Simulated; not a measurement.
# Cs, PBE: a self-consistent calculation at fixed positions

Program: an electronic-structure code (development build), plane waves with its own PAW datasets. The system is an isolated atom, molecule or cluster in a periodic box.

## Input

Lengths are in Å, energies in eV and positions fractional. Keys for the starting density, mixing and convergence are left out.

```yaml
crystal:
  lattice:
    - [8.650217, 0.0, 0.0]
    - [0.0, 7.715202, 0.0]
    - [0.0, 0.0, 6.273438]
  atoms:
    - { symbol: Cs, position: [0.964525, 0.497886, 0.023968] }
kpoints:
  mp_grid: { grid: [1, 1, 1], shift: [0.0, 0.0, 0.0] }
magnetization:
  spin_polarized: false
scf:
  occupations: { method: fermi_dirac }
  lower_state_search: "off"
hamiltonian:
  pseudopotentials: { kind: paw }
  xc: pbe
basis:
  ecutwfc: 420
```

## Result

- Free energy: -5670.7727 eV per cell, -5670.7727 eV per atom (its zero depends on the PAW datasets)
- Energy extrapolated to zero smearing: -5670.7034 eV per cell
- Valence electrons: 9
- k-points at the start of the run: 1
- Spin: not polarised

Electrons near each atom are the smooth valence density's integral over a sphere (radii in Å: Cs 1.40). The spheres may overlap, only waves up to 11 Å⁻¹ are summed, and the values aren't ionic charges.

| Atom | Electrons |
|---|---|
| Cs 1 | 6.65 |

Long-wave Fourier components of the smooth valence density, as its integral over the cell times exp(-iG·r), in electrons:

| h k l | d, Å | Re | Im |
|---|---|---|---|
| 1 0 0 | 8.650 | 7.32 | 1.66 |
| 0 1 0 | 7.715 | -7.15 | -0.10 |
| 0 0 1 | 6.273 | 6.35 | -0.96 |
| 1 1 0 | 5.758 | -6.09 | -1.47 |
| 1 -1 0 | 5.758 | -6.13 | -1.30 |
| 1 0 1 | 5.079 | 5.70 | 0.41 |
| 1 0 -1 | 5.079 | 5.32 | 2.08 |
| 0 1 1 | 4.867 | -5.49 | 0.76 |
| 0 1 -1 | 4.867 | -5.46 | -0.90 |
| 2 0 0 | 4.325 | 4.60 | 2.20 |
| 1 1 1 | 4.242 | -4.92 | -0.42 |
| 1 1 -1 | 4.242 | -4.57 | -1.86 |
| 1 -1 1 | 4.242 | -4.93 | -0.29 |
| 1 -1 -1 | 4.242 | -4.62 | -1.74 |

This state isn't known to be the ground state.
